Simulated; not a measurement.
# Cs2Lu2Cd2Si6, r2SCAN: a self-consistent calculation at fixed positions

Program: an electronic-structure code (development build), plane waves with its own PAW datasets. The cell is a known structure type with other elements put in, at an estimated volume. It was generated, and needn't be a real material.

## Input

Lengths are in Å, energies in eV and positions fractional. Keys for the starting density, mixing and convergence are left out.

```yaml
crystal:
  lattice:
    - [3.943545, 0.0, 0.0]
    - [1.971772, -7.472237, 0.0]
    - [0.0, 0.0, -10.357573]
  atoms:
    - { symbol: Cs, position: [0.74838, 0.50324, 0.25] }
    - { symbol: Cs, position: [0.25162, 0.49676, 0.75] }
    - { symbol: Lu, position: [0.0, 0.0, 0.5] }
    - { symbol: Lu, position: [0.0, 0.0, 0.0] }
    - { symbol: Cd, position: [0.45883, 0.08234, 0.25] }
    - { symbol: Cd, position: [0.54117, 0.91766, 0.75] }
    - { symbol: Si, position: [0.37814, 0.24372, 0.4571] }
    - { symbol: Si, position: [0.62186, 0.75628, 0.9571] }
    - { symbol: Si, position: [0.62186, 0.75628, 0.5429] }
    - { symbol: Si, position: [0.37814, 0.24372, 0.0429] }
    - { symbol: Si, position: [0.0632, 0.8736, 0.25] }
    - { symbol: Si, position: [0.9368, 0.1264, 0.75] }
kpoints:
  mp_grid: { grid: [5, 3, 2], shift: [0.5, 0.0, 0.5] }
magnetization:
  spin_polarized: false
scf:
  occupations: { method: fermi_dirac, width: 0.1158 }
  lower_state_search: "off"
hamiltonian:
  pseudopotentials: { kind: paw }
  xc: r2scan
basis:
  ecutwfc: 500
```

## Result

- Free energy: -61223.9046 eV per cell, -5101.9920 eV per atom (its zero depends on the PAW datasets)
- Energy extrapolated to zero smearing: -61223.7011 eV per cell
- Valence electrons: 132
- k-points at the start of the run: 8
- Spin: not polarised

Electrons near each atom are the smooth valence density's integral over a sphere (radii in Å: Cs 1.40, Lu 1.40, Cd 1.40, Si 1.40). The spheres may overlap, only waves up to 11 Å⁻¹ are summed, and the values aren't ionic charges.

| Atom | Electrons |
|---|---|
| Cs 1 | 6.73 |
| Cs 2 | 6.73 |
| Lu 3 | 23.14 |
| Lu 4 | 23.14 |
| Cd 5 | 19.13 |
| Cd 6 | 19.13 |
| Si 7 | 3.16 |
| Si 8 | 3.16 |
| Si 9 | 3.16 |
| Si 10 | 3.16 |
| Si 11 | 3.25 |
| Si 12 | 3.25 |

Long-wave Fourier components of the smooth valence density, as its integral over the cell times exp(-iG·r), in electrons:

| h k l | d, Å | Re | Im |
|---|---|---|---|
| 0 1 0 | 7.472 | 69.2 | 0.00 |
| 0 1 1 | 6.060 | -16.4 | 0.00 |
| 0 1 -1 | 6.060 | 16.4 | 0.00 |
| 0 0 2 | 5.179 | 0.72 | 0.00 |
| 0 1 2 | 4.256 | 19.8 | 0.00 |
| 0 1 -2 | 4.256 | 19.8 | 0.00 |
| 1 1 0 | 3.813 | 7.17 | 0.00 |
| 1 0 0 | 3.813 | 7.17 | 0.00 |
| 0 2 0 | 3.736 | 55.4 | 0.00 |
| 1 1 1 | 3.578 | 1.96 | 0.00 |
| 1 1 -1 | 3.578 | -1.96 | 0.00 |
| 1 0 1 | 3.578 | -1.96 | 0.00 |
| 1 0 -1 | 3.578 | 1.96 | 0.00 |
| 0 2 1 | 3.514 | -22.7 | 0.00 |

This state isn't known to be the ground state.
